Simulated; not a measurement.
# Hg15La8, a composed functional: a self-consistent calculation at fixed positions

Program: an electronic-structure code (development build), plane waves with its own PAW datasets. The cell is a crystal's, with a point defect. It was generated, and needn't be a real material.

## Input

Lengths are in Å, energies in eV and positions fractional. Keys for the starting density, mixing and convergence are left out.

```yaml
crystal:
  lattice:
    - [7.285743, 4.125849, 3.023718]
    - [-4.954036, 8.447551, -0.033026]
    - [-0.412492, -0.266215, 7.201534]
  atoms:
    - { symbol: Hg, position: [0.154401, 0.261475, 0.687892] }
    - { symbol: Hg, position: [0.157982, 0.238898, 0.137902] }
    - { symbol: Hg, position: [0.181635, 0.757251, 0.116391] }
    - { symbol: Hg, position: [0.112392, 0.763264, 0.703444] }
    - { symbol: Hg, position: [0.657858, 0.98233, 0.430217] }
    - { symbol: Hg, position: [0.665468, 0.028139, 0.925749] }
    - { symbol: Hg, position: [0.673468, 0.497581, 0.886848] }
    - { symbol: Hg, position: [0.693088, 0.476273, 0.362295] }
    - { symbol: Hg, position: [0.332512, 0.498944, 0.653981] }
    - { symbol: Hg, position: [0.309025, 0.022499, 0.088224] }
    - { symbol: Hg, position: [0.315329, 0.013553, 0.596242] }
    - { symbol: Hg, position: [0.832618, 0.266753, 0.38156] }
    - { symbol: Hg, position: [0.838027, 0.277669, 0.872758] }
    - { symbol: Hg, position: [0.817038, 0.746623, 0.879505] }
    - { symbol: Hg, position: [0.845686, 0.730723, 0.360315] }
    - { symbol: La, position: [0.046497, 0.993716, 0.980911] }
    - { symbol: La, position: [0.985741, 0.960703, 0.482405] }
    - { symbol: La, position: [0.977897, 0.491248, 0.491721] }
    - { symbol: La, position: [0.970819, 0.481395, 0.02821] }
    - { symbol: La, position: [0.484335, 0.221022, 0.241988] }
    - { symbol: La, position: [0.538449, 0.2438, 0.75529] }
    - { symbol: La, position: [0.50967, 0.770608, 0.760936] }
    - { symbol: La, position: [0.516891, 0.759003, 0.226095] }
kpoints:
  mp_grid: { grid: [2, 2, 3], shift: [0.0, 0.0, 0.0] }
magnetization:
  spin_polarized: false
scf:
  occupations: { method: fermi_dirac, width: 0.0281 }
  lower_state_search: "off"
hamiltonian:
  pseudopotentials: { kind: paw }
  xc: { exchange: r2scan, correlation: pbesol }
basis:
  ecutwfc: 500
```

## Result

- Free energy: -257832.7195 eV per cell, -11210.1182 eV per atom (its zero depends on the PAW datasets)
- Energy extrapolated to zero smearing: -257832.6963 eV per cell
- Valence electrons: 388
- k-points at the start of the run: 8
- Spin: not polarised

Electrons near each atom are the smooth valence density's integral over a sphere (radii in Å: Hg 1.40, La 1.40). The spheres may overlap, only waves up to 11 Å⁻¹ are summed, and the values aren't ionic charges.

| Atom | Electrons |
|---|---|
| Hg 1 | 18.73 |
| Hg 2 | 18.84 |
| Hg 3 | 18.74 |
| Hg 4 | 18.80 |
| Hg 5 | 18.75 |
| Hg 6 | 18.79 |
| Hg 7 | 18.82 |
| Hg 8 | 18.90 |
| Hg 9 | 18.61 |
| Hg 10 | 18.99 |
| Hg 11 | 18.73 |
| Hg 12 | 18.91 |
| Hg 13 | 18.91 |
| Hg 14 | 18.84 |
| Hg 15 | 18.83 |
| La 16 | 8.41 |
| La 17 | 8.28 |
| La 18 | 8.33 |
| La 19 | 8.37 |
| La 20 | 8.25 |
| La 21 | 8.30 |
| La 22 | 8.23 |
| La 23 | 8.20 |

Long-wave Fourier components of the smooth valence density, as its integral over the cell times exp(-iG·r), in electrons:

| h k l | d, Å | Re | Im |
|---|---|---|---|
| 0 1 0 | 9.792 | 16.8 | -7.34 |
| 1 0 0 | 8.558 | 21.5 | 23.6 |
| 0 0 1 | 6.940 | 8.54 | 19.9 |
| 1 -1 0 | 6.490 | -12.7 | -36.5 |
| 1 1 0 | 6.399 | -17.6 | -27.8 |
| 1 0 1 | 6.305 | 19.4 | -6.79 |
| 0 1 -1 | 5.668 | 10.2 | 11.7 |
| 0 1 1 | 5.656 | 9.98 | -9.98 |
| 1 -1 1 | 5.331 | -16.9 | -3.88 |
| 1 1 1 | 5.271 | -16.6 | -5.80 |
| 0 2 0 | 4.896 | -17.3 | 10.8 |
| 1 0 -1 | 4.785 | -10.8 | -1.74 |
| 1 -1 -1 | 4.310 | 8.63 | -17.5 |
| 1 1 -1 | 4.288 | 19.7 | -25.2 |

This state isn't known to be the ground state.
